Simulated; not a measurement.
# MnSe, a composed functional: a self-consistent calculation at fixed positions

Program: an electronic-structure code (development build), plane waves with its own PAW datasets. The cell is a known structure type with other elements put in, at an estimated volume. It was generated, and needn't be a real material.

## Input

Lengths are in Å, energies in eV and positions fractional. Keys for the starting density, mixing and convergence are left out.

```yaml
crystal:
  lattice:
    - [0.0, 2.70476, 2.70476]
    - [2.70476, 0.0, 2.70476]
    - [2.70476, 2.70476, 0.0]
  atoms:
    - { symbol: Mn, position: [0.0, 0.0, 0.0], spin: 4.5 }
    - { symbol: Se, position: [0.5, 0.5, 0.5], spin: 0.0 }
kpoints:
  mp_grid: { grid: [6, 6, 6], shift: [0, 0, 0] }
magnetization:
  spin_polarized: true
scf:
  occupations: { method: fermi_dirac, width: 0.0123 }
hamiltonian:
  pseudopotentials: { kind: paw }
  xc: { preset: r2scan0, exx: 0.269 }
basis:
  ecutwfc: 500
```

## Result

- Free energy: -9382.3591 eV per cell, -4691.1795 eV per atom (its zero depends on the PAW datasets)
- Energy extrapolated to zero smearing: -9382.3591 eV per cell
- Valence electrons: 31
- k-points at the start of the run: 16
- Spin: collinear
- Total spin moment of the cell: about 5.0 μB

Electrons near each atom are the smooth valence density's integral over a sphere (radii in Å: Mn 1.40, Se 1.40). The spheres may overlap, only waves up to 11 Å⁻¹ are summed, and the values aren't ionic charges. The spin moments are the program's own, from other spheres that don't overlap.

| Atom | Electrons | Spin moment, μB |
|---|---|---|
| Mn 1 | 13.86 | 4.61 |
| Se 2 | 15.28 | 0.11 |

Long-wave Fourier components of the smooth valence density, as its integral over the cell times exp(-iG·r), in electrons:

| h k l | d, Å | Re | Im |
|---|---|---|---|
| 0 0 1 | 3.123 | -0.72 | 0.00 |
| 0 1 0 | 3.123 | -0.72 | 0.00 |
| 1 0 0 | 3.123 | -0.72 | 0.00 |
| 1 1 1 | 3.123 | -0.72 | 0.00 |
| 0 1 1 | 2.705 | 19.8 | 0.00 |
| 1 0 1 | 2.705 | 19.8 | 0.00 |
| 1 1 0 | 2.705 | 19.8 | 0.00 |
| 0 1 -1 | 1.913 | 14.7 | 0.00 |
| 1 0 -1 | 1.913 | 14.7 | 0.00 |
| 1 1 2 | 1.913 | 14.7 | 0.00 |
| 1 2 1 | 1.913 | 14.7 | 0.00 |
| 1 -1 0 | 1.913 | 14.7 | 0.00 |
| 2 1 1 | 1.913 | 14.7 | 0.00 |
| 0 1 2 | 1.631 | -0.12 | 0.00 |

This state isn't known to be the ground state.
